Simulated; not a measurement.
# LaRh2Si2, PBE +U: a self-consistent calculation at fixed positions

Program: an electronic-structure code (development build), plane waves with its own PAW datasets. The cell is a known structure type with other elements put in, at an estimated volume. It was generated, and needn't be a real material.

## Input

Lengths are in Å, energies in eV and positions fractional. Keys for the starting density, mixing and convergence are left out.

```yaml
crystal:
  lattice:
    - [0.0, 4.14806961, 0.0]
    - [4.14806961, 0.0, 0.0]
    - [2.0740348, 2.0740348, -5.08135972]
  atoms:
    - { symbol: La, position: [0.0, 0.0, 0.0] }
    - { symbol: Rh, position: [0.75, 0.25, 0.5], spin: 1, spin_axis: [1.0, 0.0, 0.0] }
    - { symbol: Rh, position: [0.25, 0.75, 0.5], spin: 1, spin_axis: [-0.5, 0.86602, 0.0] }
    - { symbol: Si, position: [0.375, 0.375, 0.25] }
    - { symbol: Si, position: [0.625, 0.625, 0.75] }
kpoints:
  mp_grid: { grid: [5, 5, 4], shift: [0.0, 0.0, 0.0] }
magnetization:
  noncollinear: true
  spin_orbit: false
scf:
  occupations: { method: fermi_dirac }
hamiltonian:
  pseudopotentials: { kind: paw }
  xc: pbe
  hubbard:
    projectors: all-electron-ortho-atomic
    sites: [{ species: Rh, l: d, u: 3.53, j: 0.66 }]
basis:
  ecutwfc: 420
```

## Result

- Free energy: -20329.0388 eV per cell, -4065.8078 eV per atom (its zero depends on the PAW datasets)
- Energy extrapolated to zero smearing: -20328.9907 eV per cell
- Valence electrons: 53
- k-points at the start of the run: 100
- Spin: spinor wavefunctions, with every site's spin moment under 0.01 μB

Electrons near each atom are the smooth valence density's integral over a sphere (radii in Å: La 1.40, Rh 1.40, Si 1.40). The spheres may overlap, only waves up to 11 Å⁻¹ are summed, and the values aren't ionic charges.

| Atom | Electrons |
|---|---|
| La 1 | 8.24 |
| Rh 2 | 16.55 |
| Rh 3 | 16.55 |
| Si 4 | 3.71 |
| Si 5 | 3.71 |

Eigenvalues of the Hubbard occupation matrices (spin and orbital together):

- Rh 2 4d: 0.77 0.77 0.84 0.84 0.86 0.86 0.86 0.86 0.89 0.89
- Rh 3 4d: 0.77 0.77 0.84 0.84 0.86 0.86 0.86 0.86 0.89 0.89

Long-wave Fourier components of the smooth valence density, as its integral over the cell times exp(-iG·r), in electrons:

| h k l | d, Å | Re | Im |
|---|---|---|---|
| 0 0 1 | 5.081 | -21.3 | 0.00 |
| 0 1 0 | 3.841 | 3.10 | 0.00 |
| 0 1 1 | 3.841 | 3.10 | 0.00 |
| 1 0 0 | 3.841 | 3.10 | 0.00 |
| 1 0 1 | 3.841 | 3.10 | 0.00 |
| 1 1 1 | 2.933 | -15.3 | 0.00 |
| 1 -1 0 | 2.933 | -15.4 | 0.00 |
| 0 1 2 | 2.624 | 4.00 | 0.00 |
| 0 1 -1 | 2.624 | 4.00 | 0.00 |
| 1 0 2 | 2.624 | 4.00 | 0.00 |
| 1 0 -1 | 2.624 | 4.00 | 0.00 |
| 0 0 2 | 2.541 | 19.9 | 0.00 |
| 1 1 0 | 2.540 | 21.1 | 0.00 |
| 1 1 2 | 2.540 | 21.1 | 0.00 |

This state isn't known to be the ground state.
